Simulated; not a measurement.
# Ge2Sn2Ni2, a composed functional: a self-consistent calculation at fixed positions

Program: an electronic-structure code (development build), plane waves with its own PAW datasets. The cell is a known structure type with other elements put in, then strained and with its atoms displaced. It was generated, and needn't be a real material.

## Input

Lengths are in Å, energies in eV and positions fractional. Keys for the starting density, mixing and convergence are left out.

```yaml
crystal:
  lattice:
    - [2.18409, 3.79244, 0.048652]
    - [-2.081691, 3.733319, 0.048826]
    - [-0.000285, 0.091866, 7.077135]
  atoms:
    - { symbol: Ge, position: [0.96159, 0.073458, 0.01801] }
    - { symbol: Ge, position: [0.01533, 0.983744, 0.54044] }
    - { symbol: Sn, position: [0.627768, 0.692684, 0.792437] }
    - { symbol: Sn, position: [0.294374, 0.388135, 0.266557] }
    - { symbol: Ni, position: [0.652127, 0.656244, 0.199235] }
    - { symbol: Ni, position: [0.291477, 0.369488, 0.701981] }
kpoints:
  mp_grid: { grid: [5, 5, 3], shift: [0.5, 0.0, 0.5] }
magnetization:
  spin_polarized: false
scf:
  occupations: { method: fermi_dirac, width: 0.0108 }
  lower_state_search: "off"
hamiltonian:
  pseudopotentials: { kind: paw }
  xc: { exchange: { rpw86: 0.55, slater: 0.45 }, correlation: vwn5 }
basis:
  ecutwfc: 420
```

## Result

- Free energy: -32311.6625 eV per cell, -5385.2771 eV per atom (its zero depends on the PAW datasets)
- Energy extrapolated to zero smearing: -32311.6616 eV per cell
- Valence electrons: 92
- k-points at the start of the run: 38
- Spin: not polarised

Electrons near each atom are the smooth valence density's integral over a sphere (radii in Å: Ge 1.40, Sn 1.40, Ni 1.38). The spheres may overlap, only waves up to 11 Å⁻¹ are summed, and the values aren't ionic charges.

| Atom | Electrons |
|---|---|
| Ge 1 | 12.83 |
| Ge 2 | 12.74 |
| Sn 3 | 12.41 |
| Sn 4 | 12.38 |
| Ni 5 | 17.73 |
| Ni 6 | 17.68 |

Long-wave Fourier components of the smooth valence density, as its integral over the cell times exp(-iG·r), in electrons:

| h k l | d, Å | Re | Im |
|---|---|---|---|
| 0 0 1 | 7.075 | 2.59 | 1.50 |
| 1 1 0 | 3.761 | -0.04 | -3.52 |
| 1 0 0 | 3.754 | -0.58 | -3.01 |
| 0 1 0 | 3.667 | -8.79 | 0.56 |
| 0 0 2 | 3.538 | -21.5 | -17.9 |
| 1 1 1 | 3.357 | -8.73 | -14.1 |
| 1 0 1 | 3.333 | 7.37 | 16.0 |
| 1 0 -1 | 3.300 | -13.1 | 11.4 |
| 1 1 -1 | 3.286 | 8.89 | -12.0 |
| 0 1 1 | 3.273 | 6.39 | 7.51 |
| 0 1 -1 | 3.238 | -7.29 | 0.67 |
| 1 1 2 | 2.611 | 31.5 | -3.88 |
| 1 0 2 | 2.591 | 28.8 | 2.46 |
| 0 1 2 | 2.563 | 33.5 | -4.36 |

This state isn't known to be the ground state.
